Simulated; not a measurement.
# Ga2CdSe4, r2SCAN: a self-consistent calculation at fixed positions

Program: an electronic-structure code (development build), plane waves with its own PAW datasets. The cell is a known structure type with other elements put in, then strained and with its atoms displaced. It was generated, and needn't be a real material.

## Input

Lengths are in Å, energies in eV and positions fractional. Keys for the starting density, mixing and convergence are left out.

```yaml
crystal:
  lattice:
    - [0.204647, 5.88952, -0.106268]
    - [5.78703, 0.204647, 0.071597]
    - [2.931162, 3.14308, -5.339038]
  atoms:
    - { symbol: Ga, position: [0.497687, 0.482554, 0.998946] }
    - { symbol: Ga, position: [0.72821, 0.232104, 0.516843] }
    - { symbol: Cd, position: [0.043266, 0.035691, 0.962999] }
    - { symbol: Se, position: [0.396524, 0.424152, 0.718693] }
    - { symbol: Se, position: [0.583608, 0.1293, 0.261193] }
    - { symbol: Se, position: [0.902408, 0.878177, 0.708238] }
    - { symbol: Se, position: [0.126766, 0.617979, 0.269786] }
kpoints:
  mp_grid: { grid: [4, 4, 4], shift: [0.5, 0.0, 0.0] }
magnetization:
  spin_polarized: false
scf:
  occupations: { method: fermi_dirac }
  lower_state_search: "off"
hamiltonian:
  pseudopotentials: { kind: paw }
  xc: r2scan
basis:
  ecutwfc: 500
```

## Result

- Free energy: -37765.8223 eV per cell, -5395.1175 eV per atom (its zero depends on the PAW datasets)
- Energy extrapolated to zero smearing: -37765.8223 eV per cell
- Valence electrons: 110
- k-points at the start of the run: 32
- Spin: not polarised

Electrons near each atom are the smooth valence density's integral over a sphere (radii in Å: Ga 1.40, Cd 1.40, Se 1.40). The spheres may overlap, only waves up to 11 Å⁻¹ are summed, and the values aren't ionic charges.

| Atom | Electrons |
|---|---|
| Ga 1 | 12.10 |
| Ga 2 | 12.03 |
| Cd 3 | 18.74 |
| Se 4 | 15.17 |
| Se 5 | 15.10 |
| Se 6 | 15.02 |
| Se 7 | 15.04 |

Long-wave Fourier components of the smooth valence density, as the integral over the cell of the density times exp(-iG·r), in electrons:

| h k l | d, Å | Re | Im |
|---|---|---|---|
| 0 0 1 | 5.318 | 7.79 | 4.53 |
| 1 0 1 | 5.226 | 2.76 | -9.20 |
| 0 1 0 | 5.132 | 3.86 | -13.4 |
| 1 0 0 | 5.063 | 1.87 | 2.86 |
| 0 1 1 | 5.020 | 2.62 | 6.45 |
| 1 1 1 | 4.272 | 15.7 | -1.13 |
| 1 -1 0 | 3.980 | 15.7 | -4.57 |
| 1 1 2 | 3.343 | 35.1 | -44.4 |
| 1 1 0 | 3.318 | 35.3 | 41.5 |
| 1 -1 1 | 3.255 | 26.8 | 45.7 |
| 1 -1 -1 | 3.122 | 31.5 | -46.6 |
| 1 0 2 | 3.087 | 9.17 | 13.6 |
| 0 1 -1 | 3.058 | 4.50 | 1.89 |
| 1 0 -1 | 2.986 | 5.90 | -16.9 |

This state isn't known to be the ground state.
